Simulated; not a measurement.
# Ni2Cr4O8, PBE +U: a self-consistent calculation at fixed positions

Program: an electronic-structure code (development build), plane waves with its own PAW datasets. The cell matches entry 9012445 of the Crystallography Open Database, at 0.984 times its volume per atom.

## Input

Lengths are in Å, energies in eV and positions fractional. Keys for the starting density, mixing and convergence are left out.

```yaml
crystal:
  lattice:
    - [0.0, 4.12726746, 4.12726746]
    - [4.12726746, 0.0, 4.12726746]
    - [4.12726746, 4.12726746, 0.0]
  atoms:
    - { symbol: Ni, position: [0.0, 0.0, 0.0] }
    - { symbol: Ni, position: [0.25, 0.25, 0.25] }
    - { symbol: Cr, position: [0.625, 0.625, 0.625] }
    - { symbol: Cr, position: [0.125, 0.625, 0.625] }
    - { symbol: Cr, position: [0.625, 0.625, 0.125] }
    - { symbol: Cr, position: [0.625, 0.125, 0.625] }
    - { symbol: O, position: [0.385, 0.385, 0.385] }
    - { symbol: O, position: [0.405, 0.865, 0.865] }
    - { symbol: O, position: [0.385, 0.385, 0.845] }
    - { symbol: O, position: [0.865, 0.405, 0.865] }
    - { symbol: O, position: [0.845, 0.385, 0.385] }
    - { symbol: O, position: [0.865, 0.865, 0.865] }
    - { symbol: O, position: [0.385, 0.845, 0.385] }
    - { symbol: O, position: [0.865, 0.865, 0.405] }
kpoints:
  mp_grid: { grid: [4, 4, 4], shift: [0.0, 0.0, 0.0] }
magnetization:
  spin_polarized: true
scf:
  occupations: { method: tetrahedron }
hamiltonian:
  pseudopotentials: { kind: paw }
  xc: pbe
  hubbard:
    projectors: all-electron-ortho-atomic
    sites:
      - { species: Cr, l: d, u_eff: 6.09 }
      - { species: Ni, l: d, u_eff: 6.87 }
basis:
  ecutwfc: 420
```

## Result

- Free energy: -29716.0547 eV per cell, -2122.5753 eV per atom (its zero depends on the PAW datasets)
- Valence electrons: 140
- k-points at the start of the run: 36 (the crystal's symmetry wasn't imposed)
- Spin: collinear
- Total spin moment of the cell: about 8.0 μB

Electrons near each atom are the smooth valence density's integral over a sphere (radii in Å: Ni 1.38, Cr 1.40, O 0.95). The spheres may overlap, only waves up to 11 Å⁻¹ are summed, and the values aren't ionic charges. The spin moments are the program's own, from other spheres that don't overlap.

| Atom | Electrons | Spin moment, μB |
|---|---|---|
| Ni 1 | 17.84 | -1.67 |
| Ni 2 | 17.84 | -1.67 |
| Cr 3 | 14.13 | 2.51 |
| Cr 4 | 14.13 | 2.51 |
| Cr 5 | 14.13 | 2.50 |
| Cr 6 | 14.13 | 2.50 |
| O 7 | 5.82 | -0.08 |
| O 8 | 5.82 | -0.08 |
| O 9 | 5.82 | -0.08 |
| O 10 | 5.82 | -0.08 |
| O 11 | 5.82 | -0.08 |
| O 12 | 5.82 | -0.08 |
| O 13 | 5.82 | -0.06 |
| O 14 | 5.82 | -0.06 |

Long-wave Fourier components of the smooth valence density, as its integral over the cell times exp(-iG·r), in electrons:

| h k l | d, Å | Re | Im |
|---|---|---|---|
| 0 0 1 | 4.766 | -3.49 | 3.51 |
| 0 1 0 | 4.766 | -3.51 | 3.49 |
| 1 0 0 | 4.766 | -3.47 | 3.47 |
| 1 1 1 | 4.766 | -3.47 | -3.47 |
| 0 1 1 | 4.127 | 0.00 | 0.04 |
| 0 1 -1 | 2.918 | 27.0 | -0.08 |
| 1 0 -1 | 2.918 | 27.0 | -0.04 |
| 1 1 2 | 2.918 | 27.0 | 0.04 |
| 1 2 1 | 2.918 | 27.0 | -0.04 |
| 1 -1 0 | 2.918 | 27.0 | 0.04 |
| 2 1 1 | 2.918 | 27.0 | 0.00 |
| 0 1 2 | 2.489 | 22.9 | 23.0 |
| 0 2 1 | 2.489 | 23.0 | 22.9 |
| 1 0 2 | 2.489 | 22.9 | 23.0 |

This state isn't known to be the ground state.
